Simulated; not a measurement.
# Ca, PBE: a self-consistent calculation at fixed positions

Program: an electronic-structure code (development build), plane waves with its own PAW datasets. The system is an isolated atom, molecule or cluster in a periodic box.

## Input

Lengths are in Å, energies in eV and positions fractional. Keys for the starting density, mixing and convergence are left out.

```yaml
crystal:
  lattice:
    - [8.637569, 0.0, 0.0]
    - [0.0, 8.911944, 0.0]
    - [0.0, 0.0, 8.885753]
  atoms:
    - { symbol: Ca, position: [0.791346, 0.617529, 0.357961] }
kpoints:
  mp_grid: { grid: [1, 1, 1], shift: [0.0, 0.0, 0.0] }
magnetization:
  spin_polarized: false
scf:
  occupations: { method: fermi_dirac }
  lower_state_search: "off"
hamiltonian:
  pseudopotentials: { kind: paw }
  xc: pbe
basis:
  ecutwfc: 420
```

## Result

- Free energy: -1815.0753 eV per cell, -1815.0753 eV per atom (its zero depends on the PAW datasets)
- Energy extrapolated to zero smearing: -1815.0747 eV per cell
- Valence electrons: 10
- k-points at the start of the run: 1
- Spin: not polarised

Electrons near each atom are the smooth valence density's integral over a sphere (radii in Å: Ca 1.40). The spheres may overlap, only waves up to 11 Å⁻¹ are summed, and the values aren't ionic charges.

| Atom | Electrons |
|---|---|
| Ca 1 | 8.19 |

Long-wave Fourier components of the smooth valence density, as its integral over the cell times exp(-iG·r), in electrons:

| h k l | d, Å | Re | Im |
|---|---|---|---|
| 0 1 0 | 8.912 | -6.61 | 6.02 |
| 0 0 1 | 8.886 | -5.61 | -6.95 |
| 1 0 0 | 8.638 | 2.28 | 8.58 |
| 0 1 1 | 6.292 | 8.06 | 1.25 |
| 0 1 -1 | 6.292 | -0.49 | -8.14 |
| 1 1 0 | 6.202 | -6.82 | -4.40 |
| 1 -1 0 | 6.202 | 3.74 | -7.20 |
| 1 0 1 | 6.194 | 4.80 | -6.54 |
| 1 0 -1 | 6.194 | -7.41 | -3.30 |
| 1 1 1 | 5.086 | 0.79 | 7.47 |
| 1 1 -1 | 5.086 | 7.14 | -2.36 |
| 1 -1 1 | 5.086 | -7.37 | 1.49 |
| 1 -1 -1 | 5.086 | 3.02 | 6.89 |
| 0 2 0 | 4.456 | 0.67 | -7.06 |

This state isn't known to be the ground state.
